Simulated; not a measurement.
# CdNiLi2S4, r2SCAN +U: a self-consistent calculation at fixed positions

Program: an electronic-structure code (development build), plane waves with its own PAW datasets. The cell is a known structure type with other elements put in, at an estimated volume. It was generated, and needn't be a real material.

## Input

Lengths are in Å, energies in eV and positions fractional. Keys for the starting density, mixing and convergence are left out.

```yaml
crystal:
  lattice:
    - [4.26317343, 4.32701595, 0.0]
    - [4.26317343, -4.32701595, 0.0]
    - [4.26969556, 0.0, -4.29511298]
  atoms:
    - { symbol: Cd, position: [0.0054, 0.9946, 0.5] }
    - { symbol: Ni, position: [0.25505, 0.74495, 0.0], spin: 2.0 }
    - { symbol: Li, position: [0.7966, 0.2034, 0.0] }
    - { symbol: Li, position: [0.5373, 0.4627, 0.5] }
    - { symbol: S, position: [0.6156, 0.8502, 0.9741] }
    - { symbol: S, position: [0.1498, 0.3844, 0.0259] }
    - { symbol: S, position: [0.3335, 0.0803, 0.5618] }
    - { symbol: S, position: [0.9197, 0.6665, 0.4382] }
kpoints:
  mp_grid: { grid: [4, 4, 4], shift: [0.0, 0.0, 0.5] }
magnetization:
  spin_polarized: true
scf:
  occupations: { method: fermi_dirac }
hamiltonian:
  pseudopotentials: { kind: paw }
  xc: r2scan
  hubbard:
    projectors: all-electron-ortho-atomic
    sites: [{ species: Ni, l: d, u_eff: 4.78 }]
basis:
  ecutwfc: 500
```

## Result

- Free energy: -18149.3306 eV per cell, -2268.6663 eV per atom (its zero depends on the PAW datasets)
- Energy extrapolated to zero smearing: -18149.2586 eV per cell
- Valence electrons: 68
- k-points at the start of the run: 32 (the crystal's symmetry wasn't imposed)
- Spin: collinear
- Total spin moment of the cell: about 1.6 μB

Electrons near each atom are the smooth valence density's integral over a sphere (radii in Å: Cd 1.40, Ni 1.38, Li 1.40, S 1.32). The spheres may overlap, only waves up to 11 Å⁻¹ are summed, and the values aren't ionic charges. The spin moments are the program's own, from other spheres that don't overlap.

| Atom | Electrons | Spin moment, μB |
|---|---|---|
| Cd 1 | 19.27 | -0.01 |
| Ni 2 | 17.88 | 1.46 |
| Li 3 | 2.53 | 0.01 |
| Li 4 | 2.74 | 0.00 |
| S 5 | 5.44 | -0.03 |
| S 6 | 5.44 | 0.00 |
| S 7 | 5.43 | 0.03 |
| S 8 | 5.44 | -0.01 |

Eigenvalues of the Hubbard occupation matrices (spin up; spin down):

- Ni 2 3d: 0.95 0.98 0.99 0.99 0.99; 0.21 0.34 0.90 0.99 0.99

Long-wave Fourier components of the smooth valence density, as its integral over the cell times exp(-iG·r), in electrons:

| h k l | d, Å | Re | Im |
|---|---|---|---|
| 0 1 1 | 4.962 | -15.5 | 16.0 |
| 1 0 1 | 4.962 | -15.5 | -16.0 |
| 0 1 0 | 4.957 | 15.7 | 16.1 |
| 1 0 0 | 4.957 | 15.7 | -16.1 |
| 1 -1 0 | 4.327 | 1.56 | 0.09 |
| 0 0 1 | 4.295 | -0.30 | -0.02 |
| 1 1 1 | 4.263 | -0.32 | 0.00 |
| 1 -1 1 | 3.048 | -29.6 | 14.1 |
| 1 -1 -1 | 3.048 | -29.6 | 14.0 |
| 0 2 1 | 3.037 | -30.7 | 6.70 |
| 2 0 1 | 3.037 | -30.7 | -6.68 |
| 1 1 2 | 3.028 | 20.8 | -0.02 |
| 1 1 0 | 3.023 | 20.8 | 0.02 |
| 1 -2 -1 | 2.604 | -10.5 | 10.2 |

This state isn't known to be the ground state.
